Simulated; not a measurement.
# VO3La, r2SCAN: a self-consistent calculation at fixed positions

Program: an electronic-structure code (development build), plane waves with its own PAW datasets. The cell is a known structure type with other elements put in, at an estimated volume. It was generated, and needn't be a real material.

## Input

Lengths are in Å, energies in eV and positions fractional. Keys for the starting density, mixing and convergence are left out.

```yaml
crystal:
  lattice:
    - [3.97367533, 0.0, 0.0]
    - [0.0, 3.97367533, 0.0]
    - [0.0, 0.0, 3.97367533]
  atoms:
    - { symbol: V, position: [0.0, 0.0, 0.0], spin: 2.0 }
    - { symbol: O, position: [0.5, 0.0, 0.0] }
    - { symbol: O, position: [0.0, 0.5, 0.0] }
    - { symbol: O, position: [0.0, 0.0, 0.5] }
    - { symbol: La, position: [0.5, 0.5, 0.5] }
kpoints:
  mp_grid: { grid: [5, 5, 5], shift: [0.5, 0.5, 0.5] }
magnetization:
  spin_polarized: true
scf:
  occupations: { method: fermi_dirac }
hamiltonian:
  pseudopotentials: { kind: paw }
  xc: r2scan
basis:
  ecutwfc: 500
```

## Result

- Free energy: -10895.7458 eV per cell, -2179.1492 eV per atom (its zero depends on the PAW datasets)
- Energy extrapolated to zero smearing: -10895.7044 eV per cell
- Valence electrons: 42
- k-points at the start of the run: 10
- Spin: collinear
- Total spin moment of the cell: about 2.0 μB

Electrons near each atom are the smooth valence density's integral over a sphere (radii in Å: V 1.40, O 0.95, La 1.40). The spheres may overlap, only waves up to 11 Å⁻¹ are summed, and the values aren't ionic charges. The spin moments are the program's own, from other spheres that don't overlap.

| Atom | Electrons | Spin moment, μB |
|---|---|---|
| V 1 | 13.03 | 1.45 |
| O 2 | 5.74 | 0.01 |
| O 3 | 5.74 | 0.01 |
| O 4 | 5.74 | 0.01 |
| La 5 | 8.02 | 0.06 |

Long-wave Fourier components of the smooth valence density, as the integral over the cell of the density times exp(-iG·r), in electrons:

| h k l | d, Å | Re | Im |
|---|---|---|---|
| 0 0 1 | 3.974 | 9.13 | 0.00 |
| 0 1 0 | 3.974 | 9.13 | 0.00 |
| 1 0 0 | 3.974 | 9.13 | 0.00 |
| 0 1 1 | 2.810 | 7.07 | 0.00 |
| 0 1 -1 | 2.810 | 7.07 | 0.00 |
| 1 0 1 | 2.810 | 7.07 | 0.00 |
| 1 0 -1 | 2.810 | 7.07 | 0.00 |
| 1 1 0 | 2.810 | 7.07 | 0.00 |
| 1 -1 0 | 2.810 | 7.07 | 0.00 |
| 1 1 1 | 2.294 | -6.47 | 0.00 |
| 1 1 -1 | 2.294 | -6.47 | 0.00 |
| 1 -1 1 | 2.294 | -6.47 | 0.00 |
| 1 -1 -1 | 2.294 | -6.47 | 0.00 |
| 0 0 2 | 1.987 | 16.0 | 0.00 |

This state isn't known to be the ground state.
